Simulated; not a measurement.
# CdRb2Se2O6, a composed functional: a self-consistent calculation at fixed positions

Program: an electronic-structure code (development build), plane waves with its own PAW datasets. The cell matches entry 1560328 of the Crystallography Open Database, at 1.036 times its volume per atom.

## Input

Lengths are in Å, energies in eV and positions fractional. Keys for the starting density, mixing and convergence are left out.

```yaml
crystal:
  lattice:
    - [5.818015, 0.0, 0.0]
    - [-2.909008, 5.038553, 0.0]
    - [-2.909008, 1.679518, 6.633375]
  atoms:
    - { symbol: Cd, position: [0.0, 0.0, 0.0] }
    - { symbol: Rb, position: [0.8038, 0.1962, 0.4113] }
    - { symbol: Rb, position: [0.1962, 0.8038, 0.5887] }
    - { symbol: Se, position: [0.62695, 0.37305, 0.88075] }
    - { symbol: Se, position: [0.37305, 0.62695, 0.11925] }
    - { symbol: O, position: [0.74441, 0.25559, 0.77203] }
    - { symbol: O, position: [0.74441, 0.71679, 0.77203] }
    - { symbol: O, position: [0.28321, 0.25559, 0.77203] }
    - { symbol: O, position: [0.25559, 0.74441, 0.22797] }
    - { symbol: O, position: [0.71679, 0.74441, 0.22797] }
    - { symbol: O, position: [0.25559, 0.28321, 0.22797] }
kpoints:
  mp_grid: { grid: [4, 4, 3], shift: [0.0, 0.0, 0.0] }
magnetization:
  spin_polarized: false
scf:
  occupations: { method: methfessel_paxton, width: 0.0127 }
  lower_state_search: "off"
hamiltonian:
  pseudopotentials: { kind: paw }
  xc: { exchange: r2scan, correlation: pbe }
basis:
  ecutwfc: 500
```

## Result

- Free energy: -29189.9616 eV per cell, -2653.6329 eV per atom (its zero depends on the PAW datasets)
- Energy extrapolated to zero smearing: -29189.9616 eV per cell
- Valence electrons: 106
- k-points at the start of the run: 17
- Spin: not polarised

Electrons near each atom are the smooth valence density's integral over a sphere (radii in Å: Cd 1.40, Rb 1.40, Se 1.40, O 0.95). The spheres may overlap, only waves up to 11 Å⁻¹ are summed, and the values aren't ionic charges.

| Atom | Electrons |
|---|---|
| Cd 1 | 18.52 |
| Rb 2 | 7.45 |
| Rb 3 | 7.45 |
| Se 4 | 16.78 |
| Se 5 | 16.78 |
| O 6 | 5.77 |
| O 7 | 5.77 |
| O 8 | 5.77 |
| O 9 | 5.77 |
| O 10 | 5.77 |
| O 11 | 5.77 |

Long-wave Fourier components of the smooth valence density, as its integral over the cell times exp(-iG·r), in electrons:

| h k l | d, Å | Re | Im |
|---|---|---|---|
| 0 0 1 | 6.633 | 31.3 | 0.00 |
| 0 1 0 | 4.884 | -0.52 | 0.00 |
| 1 0 0 | 4.884 | -0.52 | 0.00 |
| 1 -1 -1 | 4.884 | -0.54 | 0.00 |
| 1 0 -1 | 4.495 | 16.6 | 0.00 |
| 0 1 1 | 4.495 | 16.6 | 0.00 |
| 1 -1 0 | 4.495 | 16.6 | 0.00 |
| 0 1 -1 | 3.540 | -16.5 | 0.00 |
| 1 0 1 | 3.540 | -16.5 | 0.00 |
| 1 -1 -2 | 3.540 | -16.5 | 0.00 |
| 0 0 2 | 3.317 | -7.36 | 0.00 |
| 0 1 2 | 3.123 | 41.7 | 0.00 |
| 1 0 -2 | 3.123 | 41.7 | 0.00 |
| 1 -1 1 | 3.123 | 41.7 | 0.00 |

This state isn't known to be the ground state.
